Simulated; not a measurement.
# Ca2O10RbTa3, PBE: a self-consistent calculation at fixed positions

Program: an electronic-structure code (development build), plane waves with its own PAW datasets. The cell is a slab in vacuum. It was generated, and needn't be a real material.

## Input

Lengths are in Å, energies in eV and positions fractional. Keys for the starting density, mixing and convergence are left out.

```yaml
crystal:
  lattice:
    - [15.156882, 0.0, 0.0]
    - [0.062835, -3.754106, 0.0]
    - [0.0, 0.0, 10.733588]
  atoms:
    - { symbol: Ca, position: [0.129121, 0.483204, 0.111192] }
    - { symbol: Ca, position: [0.853413, 0.495334, 0.00825] }
    - { symbol: O, position: [0.398451, 0.996662, 0.026246] }
    - { symbol: O, position: [0.580757, 0.008341, 0.091622] }
    - { symbol: O, position: [0.205849, 0.499474, 0.318557] }
    - { symbol: O, position: [0.2374, 0.002476, 0.151643] }
    - { symbol: O, position: [0.707875, 0.509558, 0.137824] }
    - { symbol: O, position: [0.678365, 0.002421, 0.308131] }
    - { symbol: O, position: [0.955018, 0.517495, 0.23017] }
    - { symbol: O, position: [0.990427, 0.008162, 0.060286] }
    - { symbol: O, position: [0.073155, 0.013112, 0.275626] }
    - { symbol: O, position: [0.841358, 0.999687, 0.184545] }
    - { symbol: Rb, position: [0.459395, 0.510812, 0.231002] }
    - { symbol: Ta, position: [0.954525, 0.005438, 0.229336] }
    - { symbol: Ta, position: [0.223929, 0.002997, 0.328416] }
    - { symbol: Ta, position: [0.693827, 0.002654, 0.133804] }
kpoints:
  mp_grid: { grid: [2, 5, 1], shift: [0.5, 0.0, 0.0] }
magnetization:
  spin_polarized: false
scf:
  occupations: { method: fermi_dirac }
  lower_state_search: "off"
hamiltonian:
  pseudopotentials: { kind: paw }
  xc: pbe
basis:
  ecutwfc: 420
```

## Result

- Free energy: -42373.2646 eV per cell, -2648.3290 eV per atom (its zero depends on the PAW datasets)
- Energy extrapolated to zero smearing: -42373.0338 eV per cell
- Valence electrons: 128
- k-points at the start of the run: 5
- Spin: not polarised

Electrons near each atom are the smooth valence density's integral over a sphere (radii in Å: Ca 1.40, O 0.95, Rb 1.40, Ta 1.40). The spheres may overlap, only waves up to 11 Å⁻¹ are summed, and the values aren't ionic charges.

| Atom | Electrons |
|---|---|
| Ca 1 | 8.31 |
| Ca 2 | 8.32 |
| O 3 | 5.19 |
| O 4 | 5.70 |
| O 5 | 5.85 |
| O 6 | 5.61 |
| O 7 | 5.85 |
| O 8 | 5.53 |
| O 9 | 5.92 |
| O 10 | 5.66 |
| O 11 | 5.73 |
| O 12 | 5.82 |
| Rb 13 | 7.44 |
| Ta 14 | 12.84 |
| Ta 15 | 11.62 |
| Ta 16 | 12.50 |

Long-wave Fourier components of the smooth valence density, as its integral over the cell times exp(-iG·r), in electrons:

| h k l | d, Å | Re | Im |
|---|---|---|---|
| 1 0 0 | 15.155 | 21.7 | 4.76 |
| 0 0 1 | 10.734 | 42.6 | -90.2 |
| 1 0 1 | 8.759 | 3.82 | 0.32 |
| 1 0 -1 | 8.759 | 4.32 | 34.7 |
| 2 0 0 | 7.577 | -8.41 | -7.79 |
| 2 0 1 | 6.190 | -7.57 | 11.9 |
| 2 0 -1 | 6.190 | 16.4 | -0.66 |
| 0 0 2 | 5.367 | -27.2 | -31.9 |
| 1 0 2 | 5.059 | 8.26 | 3.55 |
| 1 0 -2 | 5.059 | -30.7 | 6.59 |
| 3 0 0 | 5.052 | 3.43 | 9.12 |
| 3 0 1 | 4.571 | 11.7 | -10.2 |
| 3 0 -1 | 4.571 | -6.05 | -0.65 |
| 2 0 2 | 4.380 | -2.94 | 3.38 |

This state isn't known to be the ground state.
